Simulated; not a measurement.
# LiCaU, PBE +U with spin-orbit coupling: a self-consistent calculation at fixed positions

Program: an electronic-structure code (development build), plane waves with its own PAW datasets. The cell matches entry 1525426 of the Crystallography Open Database, at 1.049 times its volume per atom.

## Input

Lengths are in Å, energies in eV and positions fractional. Keys for the starting density, mixing and convergence are left out.

```yaml
crystal:
  lattice:
    - [0.0, 5.325904, 0.0]
    - [5.325904, 0.0, 0.0]
    - [2.662952, 2.662952, -5.605867]
  atoms:
    - { symbol: Li, position: [0.0, 0.0, 0.0] }
    - { symbol: Ca, position: [0.25, 0.75, 0.5] }
    - { symbol: U, position: [0.5, 0.5, 0.0] }
kpoints:
  mp_grid: { grid: [4, 4, 3], shift: [0.5, 0.5, 0.0] }
magnetization:
  noncollinear: true
  spin_orbit: true
scf:
  occupations: { method: fermi_dirac }
hamiltonian:
  pseudopotentials: { kind: paw_fr }
  xc: pbe
  hubbard:
    projectors: all-electron-ortho-atomic
    sites: [{ species: U, l: f, u_eff: 4.57 }]
basis:
  ecutwfc: 420
```

## Result

- Free energy: -16190.3587 eV per cell, -5396.7862 eV per atom (its zero depends on the PAW datasets)
- Energy extrapolated to zero smearing: -16190.2141 eV per cell
- Valence electrons: 27
- k-points at the start of the run: 16
- Spin: spinor wavefunctions, with every site's spin moment under 0.01 μB

Electrons near each atom are the smooth valence density's integral over a sphere (radii in Å: Li 1.40, Ca 1.40, U 1.40). The spheres may overlap, only waves up to 11 Å⁻¹ are summed, and the values aren't ionic charges.

| Atom | Electrons |
|---|---|
| Li 1 | 2.36 |
| Ca 2 | 8.29 |
| U 3 | 10.65 |

Eigenvalues of the Hubbard occupation matrices (spin and orbital together):

- U 3 5f: 0.00 0.00 0.00 0.00 0.00 0.00 0.00 0.00 0.00 0.00 0.32 0.32 1.00 1.00

Long-wave Fourier components of the smooth valence density, as the integral over the cell of the density times exp(-iG·r), in electrons:

| h k l | d, Å | Re | Im |
|---|---|---|---|
| 0 0 1 | 5.606 | 4.70 | 0.00 |
| 0 1 0 | 4.811 | -6.89 | 7.42 |
| 0 1 1 | 4.811 | -6.89 | -7.42 |
| 1 0 0 | 4.811 | -6.89 | -7.42 |
| 1 0 1 | 4.811 | -6.89 | 7.42 |
| 1 1 1 | 3.766 | 2.73 | 0.00 |
| 1 -1 0 | 3.766 | 2.72 | 0.00 |
| 1 1 0 | 3.126 | 13.3 | 0.00 |
| 1 1 2 | 3.126 | 13.3 | 0.00 |
| 1 -1 1 | 3.126 | 13.3 | 0.00 |
| 1 -1 -1 | 3.126 | 13.3 | 0.00 |
| 0 1 2 | 3.059 | -3.85 | 5.46 |
| 0 1 -1 | 3.059 | -3.85 | -5.46 |
| 1 0 2 | 3.059 | -3.85 | -5.46 |

A later search on this cell and these settings reached a state 688 meV per atom lower, so the state above isn't the ground state. An open f shell has many self-consistent states, and a run often ends in a higher one.
